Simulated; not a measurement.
# Cu2O4Cr2, r2SCAN +U: a self-consistent calculation at fixed positions

Program: an electronic-structure code (development build), plane waves with its own PAW datasets. The cell matches entry 8104065 of the Crystallography Open Database, at 1.039 times its volume per atom.

## Input

Lengths are in Å, energies in eV and positions fractional. Keys for the starting density, mixing and convergence are left out.

```yaml
crystal:
  lattice:
    - [3.01208879, 0.0, 0.0]
    - [-1.50604439, 2.60854587, 0.0]
    - [0.0, 0.0, 11.54600276]
  atoms:
    - { symbol: Cu, position: [0.3333, 0.6667, 0.25] }
    - { symbol: Cu, position: [0.6666, 0.3333, 0.75] }
    - { symbol: O, position: [0.3333, 0.6667, 0.0881] }
    - { symbol: O, position: [0.6666, 0.3333, 0.5881] }
    - { symbol: O, position: [0.3333, 0.6667, 0.4119] }
    - { symbol: O, position: [0.6667, 0.3334, 0.9119] }
    - { symbol: Cr, position: [0.0, 0.0, 0.0] }
    - { symbol: Cr, position: [0.0, 0.0, 0.5] }
kpoints:
  mp_grid: { grid: [7, 7, 2], shift: [0.0, 0.0, 0.0] }
magnetization:
  spin_polarized: true
scf:
  occupations: { method: fermi_dirac, width: 0.1492 }
hamiltonian:
  pseudopotentials: { kind: paw }
  xc: r2scan
  hubbard:
    projectors: all-electron-ortho-atomic
    sites:
      - { species: Cr, l: d, u_eff: 3.71 }
      - { species: Cu, l: d, u_eff: 3.08 }
      - { species: O, l: p, u_eff: 3.04 }
basis:
  ecutwfc: 500
```

## Result

- Free energy: -22296.7348 eV per cell, -2787.0919 eV per atom (its zero depends on the PAW datasets)
- Energy extrapolated to zero smearing: -22296.7346 eV per cell
- Valence electrons: 90
- k-points at the start of the run: 50
- Spin: collinear
- Total spin moment of the cell: about 6.0 μB

Electrons near each atom are the smooth valence density's integral over a sphere (radii in Å: Cu 1.40, O 0.95, Cr 1.40). The spheres may overlap, only waves up to 11 Å⁻¹ are summed, and the values aren't ionic charges. The spin moments are the program's own, from other spheres that don't overlap.

| Atom | Electrons | Spin moment, μB |
|---|---|---|
| Cu 1 | 18.82 | -0.01 |
| Cu 2 | 18.82 | -0.01 |
| O 3 | 5.84 | -0.03 |
| O 4 | 5.84 | -0.03 |
| O 5 | 5.84 | -0.03 |
| O 6 | 5.84 | -0.03 |
| Cr 7 | 13.76 | 2.55 |
| Cr 8 | 13.76 | 2.55 |

Long-wave Fourier components of the smooth valence density, as its integral over the cell times exp(-iG·r), in electrons:

| h k l | d, Å | Re | Im |
|---|---|---|---|
| 0 0 2 | 5.773 | -0.61 | 0.00 |
| 0 0 4 | 2.886 | 36.0 | 0.00 |
| 0 1 0 | 2.608 | -5.07 | 0.00 |
| 1 0 0 | 2.608 | -5.08 | -0.01 |
| 1 -1 0 | 2.608 | -5.08 | -0.01 |
| 0 1 1 | 2.544 | 30.5 | 0.00 |
| 0 1 -1 | 2.544 | -30.5 | 0.00 |
| 1 0 1 | 2.544 | -30.5 | -0.01 |
| 1 0 -1 | 2.544 | 30.5 | 0.01 |
| 1 -1 1 | 2.544 | 30.5 | 0.01 |
| 1 -1 -1 | 2.544 | -30.5 | -0.01 |
| 0 1 2 | 2.377 | 25.1 | 0.00 |
| 0 1 -2 | 2.377 | 25.1 | 0.00 |
| 1 0 2 | 2.377 | 25.1 | 0.01 |

This state isn't known to be the ground state.
